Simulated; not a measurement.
# Li11Cl12, r2SCAN: a self-consistent calculation at fixed positions

Program: an electronic-structure code (development build), plane waves with its own PAW datasets. The cell is a crystal's, with a point defect. It was generated, and needn't be a real material.

## Input

Lengths are in Å, energies in eV and positions fractional. Keys for the starting density, mixing and convergence are left out.

```yaml
crystal:
  lattice:
    - [0.0, 5.104987, 5.104987]
    - [5.104987, 0.0, 5.104987]
    - [7.6574805, 7.6574805, 0.0]
  atoms:
    - { symbol: Li, position: [0.0, 0.0, 0.333333333] }
    - { symbol: Li, position: [0.0, 0.0, 0.666666667] }
    - { symbol: Li, position: [0.0, 0.5, 0.0] }
    - { symbol: Li, position: [0.0, 0.5, 0.333333333] }
    - { symbol: Li, position: [0.0, 0.5, 0.666666667] }
    - { symbol: Li, position: [0.5, 0.0, 0.0] }
    - { symbol: Li, position: [0.5, 0.0, 0.333333333] }
    - { symbol: Li, position: [0.5, 0.0, 0.666666667] }
    - { symbol: Li, position: [0.5, 0.5, 0.0] }
    - { symbol: Li, position: [0.5, 0.5, 0.333333333] }
    - { symbol: Li, position: [0.5, 0.5, 0.666666667] }
    - { symbol: Cl, position: [0.25, 0.25, 0.166666667] }
    - { symbol: Cl, position: [0.25, 0.25, 0.5] }
    - { symbol: Cl, position: [0.25, 0.25, 0.833333333], spin: 0.1667 }
    - { symbol: Cl, position: [0.25, 0.75, 0.166666667], spin: 0.1667 }
    - { symbol: Cl, position: [0.25, 0.75, 0.5] }
    - { symbol: Cl, position: [0.25, 0.75, 0.833333333], spin: 0.1667 }
    - { symbol: Cl, position: [0.75, 0.25, 0.166666667], spin: 0.1667 }
    - { symbol: Cl, position: [0.75, 0.25, 0.5] }
    - { symbol: Cl, position: [0.75, 0.25, 0.833333333], spin: 0.1667 }
    - { symbol: Cl, position: [0.75, 0.75, 0.166666667], spin: 0.1667 }
    - { symbol: Cl, position: [0.75, 0.75, 0.5] }
    - { symbol: Cl, position: [0.75, 0.75, 0.833333333] }
kpoints:
  mp_grid: { grid: [3, 3, 2], shift: [0.0, 0.0, 0.5] }
magnetization:
  spin_polarized: true
scf:
  occupations: { method: fermi_dirac }
hamiltonian:
  pseudopotentials: { kind: paw }
  xc: r2scan
basis:
  ecutwfc: 500
```

## Result

- Free energy: -15303.2334 eV per cell, -665.3580 eV per atom (its zero depends on the PAW datasets)
- Energy extrapolated to zero smearing: -15303.0913 eV per cell
- Valence electrons: 117
- k-points at the start of the run: 6
- Spin: collinear, with every site's spin moment under 0.01 μB

Electrons near each atom are the smooth valence density's integral over a sphere (radii in Å: Li 1.40, Cl 1.28). The spheres may overlap, only waves up to 11 Å⁻¹ are summed, and the values aren't ionic charges.

| Atom | Electrons |
|---|---|
| Li 1 | 2.66 |
| Li 2 | 2.66 |
| Li 3 | 2.65 |
| Li 4 | 2.66 |
| Li 5 | 2.66 |
| Li 6 | 2.65 |
| Li 7 | 2.66 |
| Li 8 | 2.66 |
| Li 9 | 2.65 |
| Li 10 | 2.67 |
| Li 11 | 2.67 |
| Cl 12 | 6.28 |
| Cl 13 | 6.28 |
| Cl 14 | 6.22 |
| Cl 15 | 6.22 |
| Cl 16 | 6.28 |
| Cl 17 | 6.22 |
| Cl 18 | 6.22 |
| Cl 19 | 6.28 |
| Cl 20 | 6.22 |
| Cl 21 | 6.22 |
| Cl 22 | 6.28 |
| Cl 23 | 6.28 |

Long-wave Fourier components of the smooth valence density, as its integral over the cell times exp(-iG·r), in electrons:

| h k l | d, Å | Re | Im |
|---|---|---|---|
| 0 0 1 | 8.842 | -2.65 | 0.00 |
| 1 1 1 | 6.252 | -2.45 | 0.00 |
| 0 1 1 | 5.895 | -2.38 | 0.00 |
| 1 0 0 | 5.895 | -2.42 | 0.00 |
| 0 1 0 | 5.895 | -2.42 | 0.00 |
| 1 0 1 | 5.895 | -2.38 | 0.00 |
| 1 1 0 | 5.105 | -2.24 | 0.00 |
| 1 1 2 | 5.105 | -2.31 | 0.00 |
| 0 0 2 | 4.421 | -2.19 | 0.00 |
| 0 1 2 | 4.289 | -2.08 | 0.00 |
| 1 0 -1 | 4.289 | -2.12 | 0.00 |
| 0 1 -1 | 4.289 | -2.12 | 0.00 |
| 1 0 2 | 4.289 | -2.08 | 0.00 |
| 1 1 3 | 3.610 | -1.91 | 0.00 |

This state isn't known to be the ground state.
